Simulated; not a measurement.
# VCl2, r2SCAN0: a self-consistent calculation at fixed positions

Program: an electronic-structure code (development build), plane waves with its own PAW datasets. The cell is a known structure type with other elements put in, at an estimated volume. It was generated, and needn't be a real material.

## Input

Lengths are in Å, energies in eV and positions fractional. Keys for the starting density, mixing and convergence are left out.

```yaml
crystal:
  lattice:
    - [3.55256329, 0.0, 0.0]
    - [-1.77628164, 3.07661155, 0.0]
    - [-1.77628164, 1.02553422, 5.78561813]
  atoms:
    - { symbol: V, position: [0.0, 0.0, 0.0], spin: 2.0 }
    - { symbol: Cl, position: [0.58913, 0.41087, 0.7674], spin: 0.0 }
    - { symbol: Cl, position: [0.41087, 0.58913, 0.2326], spin: 0.0 }
kpoints:
  mp_grid: { grid: [2, 2, 1], shift: [0, 0, 0] }
magnetization:
  spin_polarized: true
scf:
  occupations: { method: fermi_dirac }
hamiltonian:
  pseudopotentials: { kind: paw }
  xc: r2scan0
basis:
  ecutwfc: 500
```

## Result

The hybrid ran on the mesh above. Its free energy and density were then corrected to a 6×6×3 mesh, by adding the change that an r2SCAN run showed between the two meshes.

- Free energy: -5087.9634 eV per cell, -1695.9878 eV per atom (its zero depends on the PAW datasets)
- Valence electrons: 27
- k-points at the start of the run: 3
- Spin: collinear
- Total spin moment of the cell: about 3.0 μB

Electrons near each atom are the smooth valence density's integral over a sphere (radii in Å: V 1.40, Cl 1.28). The spheres may overlap, only waves up to 11 Å⁻¹ are summed, and the values aren't ionic charges. The spin moments are the program's own, from other spheres that don't overlap.

| Atom | Electrons | Spin moment, μB |
|---|---|---|
| V 1 | 12.06 | 2.52 |
| Cl 2 | 6.35 | 0.00 |
| Cl 3 | 6.35 | 0.00 |

Long-wave Fourier components of the smooth valence density, as the integral over the cell of the density times exp(-iG·r), in electrons:

| h k l | d, Å | Re | Im |
|---|---|---|---|
| 0 0 1 | 5.786 | 12.5 | 0.00 |
| 0 1 0 | 3.029 | 2.38 | 0.00 |
| 1 -1 -1 | 3.029 | 2.38 | 0.00 |
| 1 0 0 | 3.029 | 2.38 | 0.00 |
| 0 1 1 | 2.900 | 11.1 | 0.00 |
| 1 0 -1 | 2.900 | 11.1 | 0.00 |
| 1 -1 0 | 2.900 | 11.1 | 0.00 |
| 0 0 2 | 2.893 | 1.73 | 0.00 |
| 0 1 -1 | 2.510 | 4.02 | 0.00 |
| 1 0 1 | 2.510 | 4.02 | 0.00 |
| 1 -1 -2 | 2.510 | 4.03 | 0.00 |
| 0 1 2 | 2.303 | 10.8 | 0.00 |
| 1 0 -2 | 2.303 | 10.8 | 0.00 |
| 1 -1 1 | 2.303 | 10.8 | 0.00 |

This state isn't known to be the ground state. The atoms' spin moments are those before the correction to the finer mesh.
